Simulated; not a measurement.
# Eu2Mo2N2, a composed functional: a self-consistent calculation at fixed positions

Program: an electronic-structure code (development build), plane waves with its own PAW datasets. The cell is a known structure type with other elements put in, then strained and with its atoms displaced. It was generated, and needn't be a real material.

## Input

Lengths are in Å, energies in eV and positions fractional. Keys for the starting density, mixing and convergence are left out.

```yaml
crystal:
  lattice:
    - [3.904449, 0.07783, 0.123534]
    - [0.07783, 3.836305, 0.05032]
    - [0.241818, 0.098501, 7.822646]
  atoms:
    - { symbol: Eu, position: [0.998041, 0.987467, 0.25124], spin: 7.0 }
    - { symbol: Eu, position: [0.001985, 0.016072, 0.756188], spin: 7.0 }
    - { symbol: Mo, position: [0.499772, 0.503718, 0.990393], spin: 2.0 }
    - { symbol: Mo, position: [0.503044, 0.490404, 0.5046], spin: 2.0 }
    - { symbol: "N", position: [0.007643, 0.495852, 0.997947], spin: 0.0 }
    - { symbol: "N", position: [0.503974, 0.000478, 0.509219], spin: 0.0 }
kpoints:
  mp_grid: { grid: [3, 3, 1], shift: [0, 0, 0] }
magnetization:
  spin_polarized: true
scf:
  occupations: { method: fermi_dirac, width: 0.1374 }
  lower_state_search: full
hamiltonian:
  pseudopotentials: { kind: paw }
  xc: { exchange: pbe, correlation: pbe, exx: { coeff: 0.185 } }
basis:
  ecutwfc: 420
```

## Result

The hybrid ran on the mesh above. Its free energy and density were then corrected to a 5×5×3 mesh, by adding the change that a PBE run showed between the two meshes.

- Free energy: -28216.6597 eV per cell, -4702.7766 eV per atom (its zero depends on the PAW datasets)
- Valence electrons: 72
- k-points at the start of the run: 5
- Spin: collinear
- Total spin moment of the cell: about 12.0 μB

Electrons near each atom are the smooth valence density's integral over a sphere (radii in Å: Eu 1.40, Mo 1.40, N 1.02). The spheres may overlap, only waves up to 11 Å⁻¹ are summed, and the values aren't ionic charges. The spin moments are the program's own, from other spheres that don't overlap.

| Atom | Electrons | Spin moment, μB |
|---|---|---|
| Eu 1 | 14.83 | 6.72 |
| Eu 2 | 14.87 | 6.66 |
| Mo 3 | 12.83 | -0.55 |
| Mo 4 | 12.90 | -0.83 |
| N 5 | 4.98 | 0.01 |
| N 6 | 5.03 | 0.06 |

Long-wave Fourier components of the smooth valence density, as its integral over the cell times exp(-iG·r), in electrons:

| h k l | d, Å | Re | Im |
|---|---|---|---|
| 0 0 1 | 7.809 | 0.50 | 1.47 |
| 0 0 2 | 3.905 | 3.40 | 1.35 |
| 1 0 0 | 3.897 | 4.34 | 0.08 |
| 0 1 0 | 3.833 | 4.31 | -0.75 |
| 1 0 1 | 3.576 | 8.20 | -1.48 |
| 0 1 1 | 3.474 | -5.18 | -0.03 |
| 0 1 -1 | 3.409 | -9.01 | 1.23 |
| 1 0 -1 | 3.404 | 7.43 | 0.48 |
| 1 0 2 | 2.847 | -32.9 | 0.93 |
| 1 1 0 | 2.788 | 25.8 | 0.11 |
| 0 1 2 | 2.769 | -31.9 | -0.23 |
| 0 1 -2 | 2.703 | -31.1 | -0.12 |
| 1 -1 0 | 2.681 | 24.7 | 0.11 |
| 1 1 1 | 2.678 | 2.05 | -0.14 |

This state isn't known to be the ground state.
